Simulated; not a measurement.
# Bi4Pr2Au2, r2SCAN +U: a self-consistent calculation at fixed positions

Program: an electronic-structure code (development build), plane waves with its own PAW datasets. The cell is strained, with displaced atoms. It was generated, and needn't be a real material.

## Input

Lengths are in Å, energies in eV and positions fractional. Keys for the starting density, mixing and convergence are left out.

```yaml
crystal:
  lattice:
    - [4.392414, 0.236737, 0.003503]
    - [0.236737, 4.616689, 0.174619]
    - [0.007477, 0.372715, 9.665754]
  atoms:
    - { symbol: Bi, position: [0.256111, 0.264, 0.839132], spin: 0.0 }
    - { symbol: Bi, position: [0.772371, 0.775624, 0.198463], spin: 0.0 }
    - { symbol: Pr, position: [0.751015, 0.755037, 0.751387], spin: 2.0 }
    - { symbol: Pr, position: [0.238197, 0.223192, 0.247758], spin: -2.0 }
    - { symbol: Bi, position: [0.775408, 0.232859, 0.509331], spin: 0.0 }
    - { symbol: Bi, position: [0.296673, 0.728792, 0.494473], spin: 0.0 }
    - { symbol: Au, position: [0.741663, 0.294345, 0.978826], spin: 0.0 }
    - { symbol: Au, position: [0.295925, 0.773446, 0.006824], spin: 0.0 }
kpoints:
  mp_grid: { grid: [4, 4, 2], shift: [0.5, 0.0, 0.0] }
magnetization:
  spin_polarized: true
scf:
  occupations: { method: fermi_dirac }
hamiltonian:
  pseudopotentials: { kind: paw }
  xc: r2scan
  hubbard:
    projectors: all-electron-ortho-atomic
    sites: [{ species: Pr, l: f, u_eff: 2.6 }]
basis:
  ecutwfc: 500
```

## Result

- Free energy: -89871.2708 eV per cell, -11233.9088 eV per atom (its zero depends on the PAW datasets)
- Energy extrapolated to zero smearing: -89871.2399 eV per cell
- Valence electrons: 124
- k-points at the start of the run: 16
- Spin: collinear
- Total spin moment of the cell: about 0.0 μB

Electrons near each atom are the smooth valence density's integral over a sphere (radii in Å: Bi 1.40, Pr 1.40, Au 1.40). The spheres may overlap, only waves up to 11 Å⁻¹ are summed, and the values aren't ionic charges. The spin moments are the program's own, from other spheres that don't overlap.

| Atom | Electrons | Spin moment, μB |
|---|---|---|
| Bi 1 | 13.20 | -0.01 |
| Bi 2 | 13.05 | 0.01 |
| Pr 3 | 10.49 | 2.06 |
| Pr 4 | 10.49 | -2.06 |
| Bi 5 | 13.02 | 0.00 |
| Bi 6 | 13.01 | 0.00 |
| Au 7 | 18.12 | 0.00 |
| Au 8 | 18.03 | 0.00 |

Long-wave Fourier components of the smooth valence density, as its integral over the cell times exp(-iG·r), in electrons:

| h k l | d, Å | Re | Im |
|---|---|---|---|
| 0 0 1 | 9.645 | 20.2 | 0.53 |
| 0 0 2 | 4.822 | 21.2 | 5.49 |
| 0 1 0 | 4.587 | 0.31 | 0.42 |
| 1 0 0 | 4.375 | -4.66 | 0.85 |
| 0 1 1 | 4.271 | 4.62 | -5.84 |
| 0 1 -1 | 4.025 | -7.67 | 2.25 |
| 1 0 -1 | 3.990 | -2.56 | -0.09 |
| 1 0 1 | 3.977 | -3.90 | -4.03 |
| 0 1 2 | 3.458 | 12.1 | -5.48 |
| 1 1 0 | 3.346 | 11.8 | -7.80 |
| 1 0 -2 | 3.247 | -16.4 | -1.51 |
| 1 0 2 | 3.233 | 3.11 | -3.93 |
| 0 0 3 | 3.215 | -8.87 | 9.63 |
| 1 1 1 | 3.213 | -0.93 | -3.19 |

This state isn't known to be the ground state. An open f shell has many self-consistent states, and a run often ends in a higher one.
